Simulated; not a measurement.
# N8Re2Bi2, PBE: a self-consistent calculation at fixed positions

Program: an electronic-structure code (development build), plane waves with its own PAW datasets. The cell is a known structure type with other elements put in, then strained and with its atoms displaced. It was generated, and needn't be a real material.

## Input

Lengths are in Å, energies in eV and positions fractional. Keys for the starting density, mixing and convergence are left out.

```yaml
crystal:
  lattice:
    - [3.83753, -0.009452, -0.018411]
    - [1.937125, -7.462042, -0.011322]
    - [0.026539, -0.001571, -5.477742]
  atoms:
    - { symbol: "N", position: [0.200083, 0.62806, 0.542412] }
    - { symbol: "N", position: [0.834099, 0.388701, 0.995056] }
    - { symbol: "N", position: [0.867061, 0.382862, 0.477028] }
    - { symbol: "N", position: [0.215869, 0.637446, 0.967376] }
    - { symbol: Re, position: [0.107685, 0.833582, 0.76138] }
    - { symbol: Re, position: [0.928696, 0.160694, 0.245974] }
    - { symbol: Bi, position: [0.319125, 0.3675, 0.740336] }
    - { symbol: Bi, position: [0.684579, 0.629708, 0.2518] }
    - { symbol: "N", position: [0.585777, 0.81759, 0.755671] }
    - { symbol: "N", position: [0.466413, 0.174159, 0.248372] }
    - { symbol: "N", position: [0.005905, 0.995228, 0.987275] }
    - { symbol: "N", position: [0.999329, 0.011809, 0.47636] }
kpoints:
  mp_grid: { grid: [5, 3, 4], shift: [0.5, 0.5, 0.0] }
magnetization:
  spin_polarized: false
scf:
  occupations: { method: fermi_dirac }
  lower_state_search: "off"
hamiltonian:
  pseudopotentials: { kind: paw }
  xc: pbe
basis:
  ecutwfc: 420
```

## Result

- Free energy: -49589.3288 eV per cell, -4132.4441 eV per atom (its zero depends on the PAW datasets)
- Energy extrapolated to zero smearing: -49589.2291 eV per cell
- Valence electrons: 100
- k-points at the start of the run: 31
- Spin: not polarised

Electrons near each atom are the smooth valence density's integral over a sphere (radii in Å: N 1.02, Re 1.40, Bi 1.40). The spheres may overlap, only waves up to 11 Å⁻¹ are summed, and the values aren't ionic charges.

| Atom | Electrons |
|---|---|
| N 1 | 4.86 |
| N 2 | 4.74 |
| N 3 | 4.81 |
| N 4 | 4.91 |
| Re 5 | 15.34 |
| Re 6 | 15.26 |
| Bi 7 | 12.83 |
| Bi 8 | 12.78 |
| N 9 | 4.97 |
| N 10 | 5.04 |
| N 11 | 5.22 |
| N 12 | 5.18 |

Long-wave Fourier components of the smooth valence density, as its integral over the cell times exp(-iG·r), in electrons:

| h k l | d, Å | Re | Im |
|---|---|---|---|
| 0 1 0 | 7.457 | -4.08 | 0.76 |
| 0 0 1 | 5.478 | 0.66 | 1.23 |
| 0 1 1 | 4.416 | -11.2 | 0.00 |
| 0 1 -1 | 4.413 | 13.6 | 3.34 |
| 0 2 0 | 3.729 | -7.31 | -0.95 |
| 1 1 0 | 3.721 | 16.9 | -2.37 |
| 1 0 0 | 3.712 | 15.8 | -1.92 |
| 1 1 1 | 3.091 | -17.4 | 0.47 |
| 1 0 1 | 3.086 | 22.8 | -0.59 |
| 0 2 1 | 3.083 | -34.9 | -0.69 |
| 0 2 -1 | 3.082 | 33.8 | 2.25 |
| 1 1 -1 | 3.064 | 21.1 | -1.03 |
| 1 0 -1 | 3.060 | -22.7 | 1.16 |
| 1 2 0 | 3.045 | 13.5 | 2.96 |

This state isn't known to be the ground state.
